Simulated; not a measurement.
# P2Lu, BLYP: a self-consistent calculation at fixed positions

Program: an electronic-structure code (development build), plane waves with its own PAW datasets. The cell is a known structure type with other elements put in, at an estimated volume. It was generated, and needn't be a real material.

## Input

Lengths are in Å, energies in eV and positions fractional. Keys for the starting density, mixing and convergence are left out.

```yaml
crystal:
  lattice:
    - [1.925544, 3.335135, 0.0]
    - [-1.925544, 3.335135, 0.0]
    - [0.0, 0.0, 4.430412]
  atoms:
    - { symbol: P, position: [0.3333, 0.3334, 0.5] }
    - { symbol: P, position: [0.6666, 0.6667, 0.5] }
    - { symbol: Lu, position: [0.0, 0.0, 0.0] }
kpoints:
  mp_grid: { grid: [5, 5, 4], shift: [0.0, 0.0, 0.0] }
magnetization:
  spin_polarized: false
scf:
  occupations: { method: fermi_dirac }
  lower_state_search: "off"
hamiltonian:
  pseudopotentials: { kind: paw }
  xc: blyp
basis:
  ecutwfc: 420
```

## Result

- Free energy: -16275.3167 eV per cell, -5425.1056 eV per atom (its zero depends on the PAW datasets)
- Energy extrapolated to zero smearing: -16275.2948 eV per cell
- Valence electrons: 35
- k-points at the start of the run: 27
- Spin: not polarised

Electrons near each atom are the smooth valence density's integral over a sphere (radii in Å: P 1.39, Lu 1.40). The spheres may overlap, only waves up to 11 Å⁻¹ are summed, and the values aren't ionic charges.

| Atom | Electrons |
|---|---|
| P 1 | 5.01 |
| P 2 | 5.01 |
| Lu 3 | 22.79 |

Long-wave Fourier components of the smooth valence density, as its integral over the cell times exp(-iG·r), in electrons:

| h k l | d, Å | Re | Im |
|---|---|---|---|
| 0 0 1 | 4.430 | 14.1 | 0.00 |
| 0 1 0 | 3.335 | 15.9 | 0.00 |
| 1 0 0 | 3.335 | 15.9 | 0.00 |
| 1 1 0 | 3.335 | 15.9 | 0.00 |
| 0 1 1 | 2.664 | 17.2 | 0.00 |
| 0 1 -1 | 2.664 | 17.2 | 0.00 |
| 1 0 1 | 2.664 | 17.2 | 0.00 |
| 1 0 -1 | 2.664 | 17.2 | 0.00 |
| 1 1 1 | 2.664 | 17.2 | 0.00 |
| 1 1 -1 | 2.664 | 17.2 | 0.00 |
| 0 0 2 | 2.215 | 15.0 | 0.00 |
| 1 -1 0 | 1.925 | 12.6 | 0.00 |
| 1 2 0 | 1.925 | 12.6 | 0.00 |
| 2 1 0 | 1.925 | 12.6 | 0.00 |

This state isn't known to be the ground state.
